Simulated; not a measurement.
# CuCrS2, a composed functional: a self-consistent calculation at fixed positions

Program: an electronic-structure code (development build), plane waves with its own PAW datasets. The cell matches entry 9012112 of the Crystallography Open Database, at 1.007 times its volume per atom.

## Input

Lengths are in Å, energies in eV and positions fractional. Keys for the starting density, mixing and convergence are left out.

```yaml
crystal:
  lattice:
    - [1.74065, 3.014891, 0.0]
    - [-1.74065, 3.014891, 0.0]
    - [0.0, -2.009927, 6.220517]
  atoms:
    - { symbol: Cu, position: [0.1475, 0.1475, 0.4425], spin: 1.0 }
    - { symbol: Cr, position: [0.0, 0.0, 0.0], spin: -3.0 }
    - { symbol: S, position: [0.2661, 0.2661, 0.7983] }
    - { symbol: S, position: [0.7417, 0.7417, 0.2251] }
kpoints:
  mp_grid: { grid: [4, 4, 2], shift: [0, 0, 0] }
magnetization:
  spin_polarized: true
scf:
  occupations: { method: cold, width: 0.0557 }
hamiltonian:
  pseudopotentials: { kind: paw }
  xc: { exchange: pbesol, correlation: pbesol, exx: { coeff: 0.422 } }
basis:
  ecutwfc: 420
```

## Result

The hybrid ran on the mesh above. Its free energy and density were then corrected to a 6×6×3 mesh, by adding the change that a PBEsol run showed between the two meshes.

- Free energy: -11759.4794 eV per cell, -2939.8698 eV per atom (its zero depends on the PAW datasets)
- Valence electrons: 45
- k-points at the start of the run: 14
- Spin: collinear
- Total spin moment of the cell: about -3.0 μB

Electrons near each atom are the smooth valence density's integral over a sphere (radii in Å: Cu 1.40, Cr 1.40, S 1.32). The spheres may overlap, only waves up to 11 Å⁻¹ are summed, and the values aren't ionic charges. The spin moments are the program's own, from other spheres that don't overlap.

| Atom | Electrons | Spin moment, μB |
|---|---|---|
| Cu 1 | 18.63 | 0.00 |
| Cr 2 | 13.36 | -2.87 |
| S 3 | 5.57 | 0.10 |
| S 4 | 5.58 | 0.06 |

Long-wave Fourier components of the smooth valence density, as its integral over the cell times exp(-iG·r), in electrons:

| h k l | d, Å | Re | Im |
|---|---|---|---|
| 0 0 1 | 6.221 | -1.85 | -6.39 |
| 0 0 2 | 3.110 | 15.7 | 10.6 |
| 0 1 0 | 2.976 | 17.6 | -11.7 |
| 1 0 0 | 2.976 | 17.6 | -11.7 |
| 1 1 -1 | 2.976 | 17.6 | 11.7 |
| 0 1 -1 | 2.869 | 0.19 | 13.6 |
| 1 0 -1 | 2.869 | 0.19 | 13.6 |
| 1 1 0 | 2.869 | 0.19 | -13.6 |
| 0 1 1 | 2.532 | 0.32 | 6.88 |
| 1 0 1 | 2.532 | 0.32 | 6.88 |
| 1 1 -2 | 2.532 | 0.31 | -6.88 |
| 0 1 -2 | 2.345 | 5.53 | -13.0 |
| 1 0 -2 | 2.345 | 5.53 | -13.0 |
| 1 1 1 | 2.345 | 5.53 | 13.0 |

This state isn't known to be the ground state.
